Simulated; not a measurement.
# Pu2O2Br2, PBE: a self-consistent calculation at fixed positions

Program: an electronic-structure code (development build), plane waves with its own PAW datasets. The cell matches entry 9009178 of the Crystallography Open Database, at 1.022 times its volume per atom.

## Input

Lengths are in Å, energies in eV and positions fractional. Keys for the starting density, mixing and convergence are left out.

```yaml
crystal:
  lattice:
    - [4.050673, 0.0, 0.0]
    - [0.0, 4.050673, 0.0]
    - [0.0, 0.0, 7.624974]
  atoms:
    - { symbol: Pu, position: [0.0, 0.5, 0.16] }
    - { symbol: Pu, position: [0.5, 0.0, 0.84] }
    - { symbol: O, position: [0.0, 0.0, 0.0] }
    - { symbol: O, position: [0.5, 0.5, 0.0] }
    - { symbol: Br, position: [0.0, 0.5, 0.64] }
    - { symbol: Br, position: [0.5, 0.0, 0.36] }
kpoints:
  mp_grid: { grid: [5, 5, 3], shift: [0.5, 0.5, 0.0] }
magnetization:
  spin_polarized: false
scf:
  occupations: { method: fermi_dirac }
  lower_state_search: "off"
hamiltonian:
  pseudopotentials: { kind: paw }
  xc: pbe
basis:
  ecutwfc: 420
```

## Result

- Free energy: -36849.8324 eV per cell, -6141.6387 eV per atom (its zero depends on the PAW datasets)
- Energy extrapolated to zero smearing: -36849.2714 eV per cell
- Valence electrons: 58
- k-points at the start of the run: 12
- Spin: not polarised

Electrons near each atom are the smooth valence density's integral over a sphere (radii in Å: Pu 1.40, O 0.95, Br 1.40). The spheres may overlap, only waves up to 11 Å⁻¹ are summed, and the values aren't ionic charges.

| Atom | Electrons |
|---|---|
| Pu 1 | 13.22 |
| Pu 2 | 13.22 |
| O 3 | 5.68 |
| O 4 | 5.68 |
| Br 5 | 6.09 |
| Br 6 | 6.09 |

Long-wave Fourier components of the smooth valence density, as the integral over the cell of the density times exp(-iG·r), in electrons:

| h k l | d, Å | Re | Im |
|---|---|---|---|
| 0 0 1 | 7.625 | 18.6 | 0.00 |
| 0 0 2 | 3.812 | 0.47 | 0.00 |
| 0 1 1 | 3.577 | 0.00 | 9.45 |
| 0 1 -1 | 3.577 | 0.00 | -9.45 |
| 1 0 1 | 3.577 | 0.00 | -9.45 |
| 1 0 -1 | 3.577 | 0.00 | 9.45 |
| 1 1 0 | 2.864 | -10.4 | 0.00 |
| 1 -1 0 | 2.864 | -10.4 | 0.00 |
| 0 1 2 | 2.776 | 0.00 | 17.0 |
| 0 1 -2 | 2.776 | 0.00 | -17.0 |
| 1 0 2 | 2.776 | 0.00 | -17.0 |
| 1 0 -2 | 2.776 | 0.00 | 17.0 |
| 1 1 1 | 2.681 | 4.34 | 0.00 |
| 1 1 -1 | 2.681 | 4.34 | 0.00 |

This state isn't known to be the ground state.
